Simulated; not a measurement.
# GeRbBr3, a composed functional: a self-consistent calculation at fixed positions

Program: an electronic-structure code (development build), plane waves with its own PAW datasets. The cell is a known structure type with other elements put in, at an estimated volume. It was generated, and needn't be a real material.

## Input

Lengths are in Å, energies in eV and positions fractional. Keys for the starting density, mixing and convergence are left out.

```yaml
crystal:
  lattice:
    - [5.659128, 0.0, 0.0]
    - [0.0, 5.659128, 0.0]
    - [0.0, 0.0, 5.659128]
  atoms:
    - { symbol: Ge, position: [0.0, 0.0, 0.0] }
    - { symbol: Rb, position: [0.5, 0.5, 0.5] }
    - { symbol: Br, position: [0.5, 0.0, 0.0] }
    - { symbol: Br, position: [0.0, 0.5, 0.0] }
    - { symbol: Br, position: [0.0, 0.0, 0.5] }
kpoints:
  mp_grid: { grid: [2, 2, 2], shift: [0, 0, 0] }
magnetization:
  spin_polarized: false
scf:
  occupations: { method: fermi_dirac }
hamiltonian:
  pseudopotentials: { kind: paw }
  xc:
    exchange: pbe
    correlation: pbe
    exx: { coeff: 0.275, omega: 0.109 }
basis:
  ecutwfc: 420
```

## Result

The hybrid ran on the mesh above. Its free energy and density were then corrected to a 3×3×3 mesh, by adding the change that a PBE run showed between the two meshes.

- Free energy: -15927.3206 eV per cell, -3185.4641 eV per atom (its zero depends on the PAW datasets)
- Valence electrons: 44
- k-points at the start of the run: 4
- Spin: not polarised

Electrons near each atom are the smooth valence density's integral over a sphere (radii in Å: Ge 1.40, Rb 1.40, Br 1.40). The spheres may overlap, only waves up to 11 Å⁻¹ are summed, and the values aren't ionic charges.

| Atom | Electrons |
|---|---|
| Ge 1 | 12.30 |
| Rb 2 | 7.47 |
| Br 3 | 6.05 |
| Br 4 | 6.05 |
| Br 5 | 6.05 |

Long-wave Fourier components of the smooth valence density, as the integral over the cell of the density times exp(-iG·r), in electrons:

| h k l | d, Å | Re | Im |
|---|---|---|---|
| 0 0 1 | 5.659 | 10.8 | 0.00 |
| 0 1 0 | 5.659 | 10.8 | 0.00 |
| 1 0 0 | 5.659 | 10.8 | 0.00 |
| 0 1 1 | 4.002 | 12.0 | 0.00 |
| 0 1 -1 | 4.002 | 12.0 | 0.00 |
| 1 0 1 | 4.002 | 12.0 | 0.00 |
| 1 0 -1 | 4.002 | 12.0 | 0.00 |
| 1 1 0 | 4.002 | 12.0 | 0.00 |
| 1 -1 0 | 4.002 | 12.0 | 0.00 |
| 1 1 1 | 3.267 | -4.64 | 0.00 |
| 1 1 -1 | 3.267 | -4.64 | 0.00 |
| 1 -1 1 | 3.267 | -4.64 | 0.00 |
| 1 -1 -1 | 3.267 | -4.64 | 0.00 |
| 0 0 2 | 2.830 | 20.7 | 0.00 |

This state isn't known to be the ground state.
